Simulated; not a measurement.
# O2SNd2, r2SCAN: a self-consistent calculation at fixed positions

Program: an electronic-structure code (development build), plane waves with its own PAW datasets. The cell matches entry 4124662 of the Crystallography Open Database, at 0.973 times its volume per atom.

## Input

Lengths are in Å, energies in eV and positions fractional. Keys for the starting density, mixing and convergence are left out.

```yaml
crystal:
  lattice:
    - [3.910239, 0.0, 0.0]
    - [-1.955119, 3.38637, 0.0]
    - [0.0, 0.0, 6.728465]
  atoms:
    - { symbol: O, position: [0.3333, 0.6667, 0.64] }
    - { symbol: O, position: [0.6667, 0.3333, 0.36] }
    - { symbol: S, position: [0.0, 0.0, 0.0] }
    - { symbol: Nd, position: [0.3333, 0.6667, 0.29] }
    - { symbol: Nd, position: [0.6667, 0.3333, 0.71] }
kpoints:
  mp_grid: { grid: [5, 5, 3], shift: [0.0, 0.0, 0.5] }
magnetization:
  spin_polarized: false
scf:
  occupations: { method: fermi_dirac }
  lower_state_search: standard
hamiltonian:
  pseudopotentials: { kind: paw }
  xc: r2scan
basis:
  ecutwfc: 500
```

## Result

- Free energy: -16739.2965 eV per cell, -3347.8593 eV per atom (its zero depends on the PAW datasets)
- Energy extrapolated to zero smearing: -16738.9868 eV per cell
- Valence electrons: 46
- k-points at the start of the run: 24
- Spin: not polarised

Electrons near each atom are the smooth valence density's integral over a sphere (radii in Å: O 0.95, S 1.32, Nd 1.40). The spheres may overlap, only waves up to 11 Å⁻¹ are summed, and the values aren't ionic charges.

| Atom | Electrons |
|---|---|
| O 1 | 5.74 |
| O 2 | 5.74 |
| S 3 | 5.41 |
| Nd 4 | 11.58 |
| Nd 5 | 11.58 |

Long-wave Fourier components of the smooth valence density, as its integral over the cell times exp(-iG·r), in electrons:

| h k l | d, Å | Re | Im |
|---|---|---|---|
| 0 0 1 | 6.729 | -7.87 | 0.00 |
| 0 1 0 | 3.386 | -9.19 | 0.00 |
| 1 0 0 | 3.386 | -9.19 | 0.00 |
| 1 -1 0 | 3.386 | -9.20 | 0.00 |
| 0 0 2 | 3.364 | -11.7 | 0.00 |
| 0 1 1 | 3.025 | 12.3 | 0.00 |
| 0 1 -1 | 3.025 | 2.40 | 0.00 |
| 1 0 1 | 3.025 | 2.40 | 0.00 |
| 1 0 -1 | 3.025 | 12.3 | 0.00 |
| 1 -1 1 | 3.025 | 12.3 | 0.00 |
| 1 -1 -1 | 3.025 | 2.40 | 0.00 |
| 0 1 2 | 2.387 | 8.82 | 0.00 |
| 0 1 -2 | 2.387 | 3.77 | 0.00 |
| 1 0 2 | 2.387 | 3.77 | 0.00 |

This state isn't known to be the ground state.
